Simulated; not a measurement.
# Cd2V4O8, PBE +U: a self-consistent calculation at fixed positions

Program: an electronic-structure code (development build), plane waves with its own PAW datasets. The cell matches entry 9012330 of the Crystallography Open Database, at 1.038 times its volume per atom.

## Input

Lengths are in Å, energies in eV and positions fractional. Keys for the starting density, mixing and convergence are left out.

```yaml
crystal:
  lattice:
    - [0.0, 4.40148063, 4.40148063]
    - [4.40148063, 0.0, 4.40148063]
    - [4.40148063, 4.40148063, 0.0]
  atoms:
    - { symbol: Cd, position: [0.0, 0.0, 0.0] }
    - { symbol: Cd, position: [0.25, 0.25, 0.25] }
    - { symbol: V, position: [0.625, 0.625, 0.625] }
    - { symbol: V, position: [0.125, 0.625, 0.625] }
    - { symbol: V, position: [0.625, 0.625, 0.125] }
    - { symbol: V, position: [0.625, 0.125, 0.625] }
    - { symbol: O, position: [0.394, 0.394, 0.394] }
    - { symbol: O, position: [0.432, 0.856, 0.856] }
    - { symbol: O, position: [0.394, 0.394, 0.818] }
    - { symbol: O, position: [0.856, 0.432, 0.856] }
    - { symbol: O, position: [0.818, 0.394, 0.394] }
    - { symbol: O, position: [0.856, 0.856, 0.856] }
    - { symbol: O, position: [0.394, 0.818, 0.394] }
    - { symbol: O, position: [0.856, 0.856, 0.432] }
kpoints:
  mp_grid: { grid: [4, 4, 4], shift: [0.0, 0.0, 0.0] }
magnetization:
  spin_polarized: true
scf:
  occupations: { method: fermi_dirac }
hamiltonian:
  pseudopotentials: { kind: paw }
  xc: pbe
  hubbard:
    projectors: all-electron-ortho-atomic
    sites: [{ species: V, l: d, u: 4.51, j: 0.57 }]
basis:
  ecutwfc: 420
```

## Result

- Free energy: -32696.1672 eV per cell, -2335.4405 eV per atom (its zero depends on the PAW datasets)
- Energy extrapolated to zero smearing: -32696.1672 eV per cell
- Valence electrons: 140
- k-points at the start of the run: 36 (the crystal's symmetry wasn't imposed)
- Spin: collinear
- Total spin moment of the cell: about 0.0 μB

Electrons near each atom are the smooth valence density's integral over a sphere (radii in Å: Cd 1.40, V 1.40, O 0.95). The spheres may overlap, only waves up to 11 Å⁻¹ are summed, and the values aren't ionic charges. The spin moments are the program's own, from other spheres that don't overlap.

| Atom | Electrons | Spin moment, μB |
|---|---|---|
| Cd 1 | 18.78 | 0.00 |
| Cd 2 | 18.78 | 0.00 |
| V 3 | 12.54 | 1.54 |
| V 4 | 12.54 | -1.54 |
| V 5 | 12.54 | 1.54 |
| V 6 | 12.54 | -1.54 |
| O 7 | 5.74 | 0.01 |
| O 8 | 5.74 | -0.01 |
| O 9 | 5.74 | -0.01 |
| O 10 | 5.74 | 0.01 |
| O 11 | 5.74 | -0.01 |
| O 12 | 5.74 | 0.01 |
| O 13 | 5.74 | 0.01 |
| O 14 | 5.74 | -0.01 |

Long-wave Fourier components of the smooth valence density, as its integral over the cell times exp(-iG·r), in electrons:

| h k l | d, Å | Re | Im |
|---|---|---|---|
| 0 0 1 | 5.082 | -3.63 | 3.63 |
| 0 1 0 | 5.082 | -3.63 | 3.63 |
| 1 0 0 | 5.082 | -3.63 | 3.63 |
| 1 1 1 | 5.082 | -3.63 | -3.63 |
| 0 1 -1 | 3.112 | 29.7 | 0.00 |
| 1 0 -1 | 3.112 | 29.6 | 0.00 |
| 1 1 2 | 3.112 | 29.6 | 0.00 |
| 1 2 1 | 3.112 | 29.6 | 0.00 |
| 1 -1 0 | 3.112 | 29.6 | 0.00 |
| 2 1 1 | 3.112 | 29.7 | 0.00 |
| 0 1 2 | 2.654 | 21.5 | 21.5 |
| 0 2 1 | 2.654 | 21.5 | 21.5 |
| 1 0 2 | 2.654 | 21.4 | 21.4 |
| 1 1 -1 | 2.654 | 21.5 | -21.5 |

This state isn't known to be the ground state.
